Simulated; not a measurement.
# F4Yb2, PBE +U: a self-consistent calculation at fixed positions

Program: an electronic-structure code (development build), plane waves with its own PAW datasets. The cell is a known structure type with other elements put in, then strained and with its atoms displaced. It was generated, and needn't be a real material.

## Input

Lengths are in Å, energies in eV and positions fractional. Keys for the starting density, mixing and convergence are left out.

```yaml
crystal:
  lattice:
    - [-0.004941, 4.214855, -0.037843]
    - [4.185899, -2.112274, -0.021969]
    - [-0.266481, 2.171015, -7.075649]
  atoms:
    - { symbol: F, position: [0.798771, 0.799354, 0.477478] }
    - { symbol: F, position: [0.473336, 0.692512, 0.022821] }
    - { symbol: F, position: [0.185918, 0.201772, 0.523468] }
    - { symbol: F, position: [0.5075, 0.2889, 0.981812] }
    - { symbol: Yb, position: [0.147486, 0.749328, 0.750861] }
    - { symbol: Yb, position: [0.863024, 0.266551, 0.25645] }
kpoints:
  mp_grid: { grid: [5, 4, 3], shift: [0.0, 0.0, 0.5] }
magnetization:
  spin_polarized: true
scf:
  occupations: { method: cold, width: 0.099 }
hamiltonian:
  pseudopotentials: { kind: paw }
  xc: pbe
  hubbard:
    projectors: all-electron-ortho-atomic
    sites:
      - { species: Yb, l: f, u_eff: 3.23 }
      - { species: F, l: p, u_eff: 0.0 }
    v: [{ species: [Yb, F], l: [f, p], v: 1.55, r_cut: 3.26 }]
basis:
  ecutwfc: 420
```

## Result

- Free energy: -30827.2353 eV per cell, -5137.8726 eV per atom (its zero depends on the PAW datasets)
- Energy extrapolated to zero smearing: -30827.2353 eV per cell
- Valence electrons: 76
- k-points at the start of the run: 31
- Spin: collinear, with every site's spin moment under 0.01 μB

Electrons near each atom are the smooth valence density's integral over a sphere (radii in Å: F 0.96, Yb 1.40). The spheres may overlap, only waves up to 11 Å⁻¹ are summed, and the values aren't ionic charges.

| Atom | Electrons |
|---|---|
| F 1 | 6.66 |
| F 2 | 6.65 |
| F 3 | 6.65 |
| F 4 | 6.65 |
| Yb 5 | 21.85 |
| Yb 6 | 21.86 |

Long-wave Fourier components of the smooth valence density, as its integral over the cell times exp(-iG·r), in electrons:

| h k l | d, Å | Re | Im |
|---|---|---|---|
| 0 0 1 | 7.058 | -0.72 | -0.15 |
| 0 1 0 | 4.182 | -2.03 | -0.13 |
| 1 -1 1 | 3.665 | 13.5 | -0.77 |
| 0 1 -1 | 3.642 | 26.2 | -1.34 |
| 1 0 1 | 3.638 | 13.3 | -2.24 |
| 1 0 0 | 3.631 | 14.8 | -1.29 |
| 1 -1 0 | 3.613 | -15.1 | 0.14 |
| 0 1 1 | 3.555 | -39.7 | 2.54 |
| 0 0 2 | 3.529 | -12.7 | 1.24 |
| 1 -1 2 | 2.982 | 41.7 | -0.40 |
| 1 0 2 | 2.943 | -31.7 | 1.37 |
| 1 0 -1 | 2.933 | -41.7 | -0.81 |
| 1 -1 -1 | 2.900 | -28.6 | -1.32 |
| 0 1 -2 | 2.735 | 0.91 | -0.47 |

This state isn't known to be the ground state.
